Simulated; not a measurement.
# Fe2, PBE: a self-consistent calculation at fixed positions

Program: an electronic-structure code (development build), plane waves with its own PAW datasets. The cell is a known structure type with other elements put in, at an estimated volume. It was generated, and needn't be a real material.

## Input

Lengths are in Å, energies in eV and positions fractional. Keys for the starting density, mixing and convergence are left out.

```yaml
crystal:
  lattice:
    - [2.85358928, 0.01064027, -0.02812255]
    - [0.01707512, 3.06773727, 0.19697729]
    - [-0.16284371, -0.06046319, 2.85186539]
  atoms:
    - { symbol: Fe, position: [0.98260254, 0.994121228, 0.021035075], spin: 2.5, spin_axis: [0.0, 0.0, 1.0] }
    - { symbol: Fe, position: [0.517931953, 0.517899135, 0.46673307], spin: 2.5, spin_axis: [0.99976, 0.0, 0.02207] }
kpoints:
  mp_grid: { grid: [6, 6, 6], shift: [0.0, 0.5, 0.5] }
magnetization:
  noncollinear: true
  spin_orbit: false
scf:
  occupations: { method: fermi_dirac, width: 0.0296 }
hamiltonian:
  pseudopotentials: { kind: paw }
  xc: pbe
basis:
  ecutwfc: 420
```

## Result

The moments were held by a constraint that the input above leaves out: spin_locking {"lock_directions": true}.

- Free energy: -8960.3969 eV per cell, -4480.1984 eV per atom (its zero depends on the PAW datasets)
- Energy extrapolated to zero smearing: -8960.3933 eV per cell
- Valence electrons: 32
- k-points at the start of the run: 108
- Spin: spinor wavefunctions
- Total spin moment of the cell: about (2.3, 0.0, 2.3) μB

Electrons near each atom are the smooth valence density's integral over a sphere (radii in Å: Fe 1.40). The spheres may overlap, only waves up to 11 Å⁻¹ are summed, and the values aren't ionic charges. The spin moments are the program's own, under a smooth weight round each atom that overlaps its neighbours', so an atom can show some of a neighbour's spin and they needn't add up to the total.

| Atom | Electrons | Spin moment (x, y, z), μB |
|---|---|---|
| Fe 1 | 15.79 | 0.03, 0.00, 2.23 |
| Fe 2 | 15.79 | 2.23, 0.00, 0.08 |

Long-wave Fourier components of the smooth valence density, as its integral over the cell times exp(-iG·r), in electrons:

| h k l | d, Å | Re | Im |
|---|---|---|---|
| 0 1 0 | 3.071 | 0.07 | 1.74 |
| 0 0 1 | 2.848 | 0.14 | -3.78 |
| 1 0 0 | 2.847 | 0.00 | 2.47 |
| 0 1 1 | 2.135 | 17.7 | 0.01 |
| 1 1 0 | 2.100 | 17.2 | -0.68 |
| 1 0 -1 | 2.085 | 16.7 | -0.67 |
| 1 -1 0 | 2.076 | 17.3 | 0.62 |
| 0 1 -1 | 2.045 | 16.5 | -1.26 |
| 1 0 1 | 1.949 | 16.2 | 0.60 |
| 1 -1 -1 | 1.744 | 0.01 | 2.96 |
| 1 1 -1 | 1.707 | 0.38 | 4.89 |
| 1 1 1 | 1.674 | 0.00 | 0.21 |
| 1 -1 1 | 1.618 | 0.13 | -1.75 |
| 0 2 0 | 1.536 | 12.1 | -0.91 |
